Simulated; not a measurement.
# Cu2F4, r2SCAN: a self-consistent calculation at fixed positions

Program: an electronic-structure code (development build), plane waves with its own PAW datasets. The cell is a known structure type with other elements put in, at an estimated volume. It was generated, and needn't be a real material.

## Input

Lengths are in Å, energies in eV and positions fractional. Keys for the starting density, mixing and convergence are left out.

```yaml
crystal:
  lattice:
    - [4.88297466, 0.0, 0.0]
    - [0.0, 4.88297466, 0.0]
    - [0.0, 0.0, 3.20983158]
  atoms:
    - { symbol: Cu, position: [0.0, 0.0, 0.0], spin: 1.0 }
    - { symbol: Cu, position: [0.5, 0.5, 0.5], spin: 1.0 }
    - { symbol: F, position: [0.304, 0.304, 0.0] }
    - { symbol: F, position: [0.696, 0.696, 0.0] }
    - { symbol: F, position: [0.804, 0.196, 0.5] }
    - { symbol: F, position: [0.196, 0.804, 0.5] }
kpoints:
  mp_grid: { grid: [4, 4, 6], shift: [0.5, 0.5, 0.0] }
magnetization:
  spin_polarized: true
scf:
  occupations: { method: fermi_dirac, width: 0.0355 }
hamiltonian:
  pseudopotentials: { kind: paw }
  xc: r2scan
basis:
  ecutwfc: 500
```

## Result

- Free energy: -16500.1442 eV per cell, -2750.0240 eV per atom (its zero depends on the PAW datasets)
- Energy extrapolated to zero smearing: -16500.1401 eV per cell
- Valence electrons: 66
- k-points at the start of the run: 12
- Spin: collinear
- Total spin moment of the cell: about 2.0 μB

Electrons near each atom are the smooth valence density's integral over a sphere (radii in Å: Cu 1.40, F 0.96). The spheres may overlap, only waves up to 11 Å⁻¹ are summed, and the values aren't ionic charges. The spin moments are the program's own, from other spheres that don't overlap.

| Atom | Electrons | Spin moment, μB |
|---|---|---|
| Cu 1 | 18.23 | 0.77 |
| Cu 2 | 18.23 | 0.77 |
| F 3 | 6.72 | 0.12 |
| F 4 | 6.72 | 0.12 |
| F 5 | 6.72 | 0.12 |
| F 6 | 6.72 | 0.12 |

Long-wave Fourier components of the smooth valence density, as its integral over the cell times exp(-iG·r), in electrons:

| h k l | d, Å | Re | Im |
|---|---|---|---|
| 1 1 0 | 3.453 | 32.8 | 0.00 |
| 1 -1 0 | 3.453 | 32.8 | 0.00 |
| 0 1 1 | 2.682 | 20.5 | 0.00 |
| 0 1 -1 | 2.682 | 20.5 | 0.00 |
| 1 0 1 | 2.682 | 20.5 | 0.00 |
| 1 0 -1 | 2.682 | 20.5 | 0.00 |
| 0 2 0 | 2.442 | 11.1 | 0.00 |
| 2 0 0 | 2.442 | 11.1 | 0.00 |
| 1 1 1 | 2.351 | -16.6 | 0.00 |
| 1 1 -1 | 2.351 | -16.6 | 0.00 |
| 1 -1 1 | 2.351 | 16.6 | 0.00 |
| 1 -1 -1 | 2.351 | 16.6 | 0.00 |
| 1 2 0 | 2.184 | 10.3 | 0.00 |
| 1 -2 0 | 2.184 | -10.3 | 0.00 |

This state isn't known to be the ground state.
